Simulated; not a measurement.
# Si2Cu2Pr2B, PBEsol: a self-consistent calculation at fixed positions

Program: an electronic-structure code (development build), plane waves with its own PAW datasets. The cell is a crystal's, with a point defect. It was generated, and needn't be a real material.

## Input

Lengths are in Å, energies in eV and positions fractional. Keys for the starting density, mixing and convergence are left out.

```yaml
crystal:
  lattice:
    - [4.260844, -0.001718, -0.030138]
    - [-2.13191, 3.73804, 0.044232]
    - [-0.056449, 0.063075, 7.977973]
  atoms:
    - { symbol: Si, position: [0.320498, 0.648329, 0.755827] }
    - { symbol: Si, position: [0.681869, 0.34066, 0.253053] }
    - { symbol: Cu, position: [0.310049, 0.660284, 0.251094] }
    - { symbol: Cu, position: [0.667355, 0.317157, 0.745517] }
    - { symbol: Pr, position: [0.020331, 0.018255, 0.002642] }
    - { symbol: Pr, position: [0.986687, 0.985804, 0.506611] }
    - { symbol: B, position: [0.328349, 0.640595, 0.520204] }
kpoints:
  mp_grid: { grid: [5, 5, 3], shift: [0.5, 0.5, 0.0] }
magnetization:
  spin_polarized: false
scf:
  occupations: { method: fermi_dirac }
  lower_state_search: "off"
hamiltonian:
  pseudopotentials: { kind: paw }
  xc: pbesol
basis:
  ecutwfc: 420
```

## Result

- Free energy: -28257.4311 eV per cell, -4036.7759 eV per atom (its zero depends on the PAW datasets)
- Energy extrapolated to zero smearing: -28257.0490 eV per cell
- Valence electrons: 75
- k-points at the start of the run: 38
- Spin: not polarised

Electrons near each atom are the smooth valence density's integral over a sphere (radii in Å: Si 1.40, Cu 1.40, Pr 1.40, B 1.15). The spheres may overlap, only waves up to 11 Å⁻¹ are summed, and the values aren't ionic charges.

| Atom | Electrons |
|---|---|
| Si 1 | 3.69 |
| Si 2 | 3.27 |
| Cu 3 | 18.77 |
| Cu 4 | 18.58 |
| Pr 5 | 10.38 |
| Pr 6 | 10.61 |
| B 7 | 2.93 |

Long-wave Fourier components of the smooth valence density, as its integral over the cell times exp(-iG·r), in electrons:

| h k l | d, Å | Re | Im |
|---|---|---|---|
| 0 0 1 | 7.977 | -3.28 | 0.60 |
| 0 0 2 | 3.988 | -18.8 | -1.89 |
| 0 1 0 | 3.737 | -3.71 | 0.13 |
| 1 -1 0 | 3.702 | -6.68 | 1.68 |
| 1 0 0 | 3.700 | -1.68 | -2.93 |
| 0 1 1 | 3.405 | 25.5 | -0.42 |
| 1 -1 -1 | 3.384 | -21.1 | -1.49 |
| 0 1 -1 | 3.364 | -23.1 | -4.11 |
| 1 0 -1 | 3.362 | 25.6 | 1.65 |
| 1 0 1 | 3.351 | -23.7 | -2.15 |
| 1 -1 1 | 3.333 | 22.8 | -1.06 |
| 0 1 2 | 2.748 | 22.3 | 1.55 |
| 1 -1 -2 | 2.741 | 26.9 | 1.07 |
| 1 0 -2 | 2.719 | 20.9 | -0.23 |

This state isn't known to be the ground state.
